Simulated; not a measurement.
# Cu2Sb2S4, r2SCAN: a self-consistent calculation at fixed positions

Program: an electronic-structure code (development build), plane waves with its own PAW datasets. The cell is a known structure type with other elements put in, at an estimated volume. It was generated, and needn't be a real material.

## Input

Lengths are in Å, energies in eV and positions fractional. Keys for the starting density, mixing and convergence are left out.

```yaml
crystal:
  lattice:
    - [0.0, 5.651298, 0.0]
    - [5.651298, 0.0, 0.0]
    - [2.825649, 2.825649, -5.689158]
  atoms:
    - { symbol: Cu, position: [0.0, 0.0, 0.0] }
    - { symbol: Cu, position: [0.75, 0.25, 0.5] }
    - { symbol: Sb, position: [0.5, 0.5, 0.0] }
    - { symbol: Sb, position: [0.25, 0.75, 0.5] }
    - { symbol: S, position: [0.375, 0.339, 0.75] }
    - { symbol: S, position: [0.661, 0.125, 0.25] }
    - { symbol: S, position: [0.875, 0.911, 0.75] }
    - { symbol: S, position: [0.089, 0.625, 0.25] }
kpoints:
  mp_grid: { grid: [4, 4, 3], shift: [0.0, 0.0, 0.5] }
magnetization:
  spin_polarized: false
scf:
  occupations: { method: fermi_dirac }
  lower_state_search: "off"
hamiltonian:
  pseudopotentials: { kind: paw }
  xc: r2scan
basis:
  ecutwfc: 500
```

## Result

- Free energy: -29884.4237 eV per cell, -3735.5530 eV per atom (its zero depends on the PAW datasets)
- Energy extrapolated to zero smearing: -29884.4070 eV per cell
- Valence electrons: 92
- k-points at the start of the run: 17
- Spin: not polarised

Electrons near each atom are the smooth valence density's integral over a sphere (radii in Å: Cu 1.40, Sb 1.40, S 1.32). The spheres may overlap, only waves up to 11 Å⁻¹ are summed, and the values aren't ionic charges.

| Atom | Electrons |
|---|---|
| Cu 1 | 18.57 |
| Cu 2 | 18.57 |
| Sb 3 | 12.92 |
| Sb 4 | 12.92 |
| S 5 | 5.42 |
| S 6 | 5.42 |
| S 7 | 5.42 |
| S 8 | 5.42 |

Long-wave Fourier components of the smooth valence density, as the integral over the cell of the density times exp(-iG·r), in electrons:

| h k l | d, Å | Re | Im |
|---|---|---|---|
| 0 1 0 | 5.061 | 6.63 | -6.63 |
| 0 1 1 | 5.061 | 6.63 | 6.63 |
| 1 0 0 | 5.061 | 6.63 | 6.63 |
| 1 0 1 | 5.061 | 6.63 | -6.63 |
| 1 1 0 | 3.270 | 49.0 | 11.8 |
| 1 -1 1 | 3.270 | 49.0 | 11.8 |
| 1 -1 -1 | 3.270 | 49.0 | -11.8 |
| 1 1 2 | 3.270 | 49.0 | -11.8 |
| 0 1 -1 | 3.149 | 4.86 | 4.86 |
| 1 0 -1 | 3.149 | 4.86 | -4.86 |
| 0 1 2 | 3.149 | 4.86 | -4.86 |
| 1 0 2 | 3.149 | 4.86 | 4.86 |
| 0 0 2 | 2.845 | 35.9 | 0.00 |
| 0 2 1 | 2.826 | 36.3 | 0.00 |

This state isn't known to be the ground state.
